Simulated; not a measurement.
# Lu4Ba3O9, PBE: a self-consistent calculation at fixed positions

Program: an electronic-structure code (development build), plane waves with its own PAW datasets. The cell is a slab in vacuum. It was generated, and needn't be a real material.

## Input

Lengths are in Å, energies in eV and positions fractional. Keys for the starting density, mixing and convergence are left out.

```yaml
crystal:
  lattice:
    - [9.195961, 0.0, 0.0]
    - [-2.344623, 5.603325, 0.0]
    - [0.0, 0.0, 17.830919]
  atoms:
    - { symbol: Lu, position: [0.308482, 0.469001, 0.018994] }
    - { symbol: Ba, position: [0.930247, 0.301768, 0.175809] }
    - { symbol: Lu, position: [0.538574, 0.101221, 0.136504] }
    - { symbol: Ba, position: [0.430717, 0.558157, 0.219551] }
    - { symbol: Lu, position: [0.166071, 0.909932, 0.098863] }
    - { symbol: Lu, position: [0.840357, 0.777303, 0.267075] }
    - { symbol: Ba, position: [0.732224, 0.68355, 0.053706] }
    - { symbol: O, position: [0.699666, 0.485989, 0.182847] }
    - { symbol: O, position: [0.689899, 0.989734, 0.214847] }
    - { symbol: O, position: [0.747463, 0.146751, 0.055963] }
    - { symbol: O, position: [0.39513, 0.211654, 0.057643] }
    - { symbol: O, position: [0.331837, 0.061602, 0.206563] }
    - { symbol: O, position: [0.378242, 0.750795, 0.097051] }
    - { symbol: O, position: [0.100974, 0.101159, 0.026322] }
    - { symbol: O, position: [0.02623, 0.915298, 0.193627] }
    - { symbol: O, position: [0.080559, 0.566238, 0.053289] }
kpoints:
  mp_grid: { grid: [2, 3, 1], shift: [0.5, 0.5, 0.0] }
magnetization:
  spin_polarized: false
scf:
  occupations: { method: fermi_dirac }
  lower_state_search: "off"
hamiltonian:
  pseudopotentials: { kind: paw }
  xc: pbe
basis:
  ecutwfc: 420
```

## Result

- Free energy: -81899.8536 eV per cell, -5118.7408 eV per atom (its zero depends on the PAW datasets)
- Energy extrapolated to zero smearing: -81899.7417 eV per cell
- Valence electrons: 184
- k-points at the start of the run: 3
- Spin: not polarised

Electrons near each atom are the smooth valence density's integral over a sphere (radii in Å: Lu 1.40, Ba 1.40, O 0.95). The spheres may overlap, only waves up to 11 Å⁻¹ are summed, and the values aren't ionic charges.

| Atom | Electrons |
|---|---|
| Lu 1 | 23.01 |
| Ba 2 | 7.45 |
| Lu 3 | 23.13 |
| Ba 4 | 7.38 |
| Lu 5 | 23.40 |
| Lu 6 | 22.95 |
| Ba 7 | 7.34 |
| O 8 | 5.62 |
| O 9 | 5.62 |
| O 10 | 5.49 |
| O 11 | 5.67 |
| O 12 | 5.55 |
| O 13 | 5.70 |
| O 14 | 5.62 |
| O 15 | 5.65 |
| O 16 | 5.58 |

Long-wave Fourier components of the smooth valence density, as its integral over the cell times exp(-iG·r), in electrons:

| h k l | d, Å | Re | Im |
|---|---|---|---|
| 0 0 1 | 17.831 | 109 | -115 |
| 0 0 2 | 8.915 | 0.25 | -95.0 |
| 1 0 0 | 8.483 | -7.65 | -11.5 |
| 1 0 1 | 7.660 | 1.41 | -30.3 |
| 1 0 -1 | 7.660 | -24.9 | -35.9 |
| 1 0 2 | 6.146 | -24.1 | -31.9 |
| 1 0 -2 | 6.146 | 11.9 | -62.6 |
| 0 0 3 | 5.944 | -10.7 | -29.1 |
| 1 -1 0 | 5.822 | 14.0 | -19.2 |
| 0 1 0 | 5.603 | 22.0 | 12.8 |
| 1 -1 1 | 5.534 | -26.9 | -11.5 |
| 1 -1 -1 | 5.534 | 20.0 | 2.46 |
| 0 1 1 | 5.346 | 23.2 | -34.8 |
| 0 1 -1 | 5.346 | -10.2 | 18.9 |

This state isn't known to be the ground state.
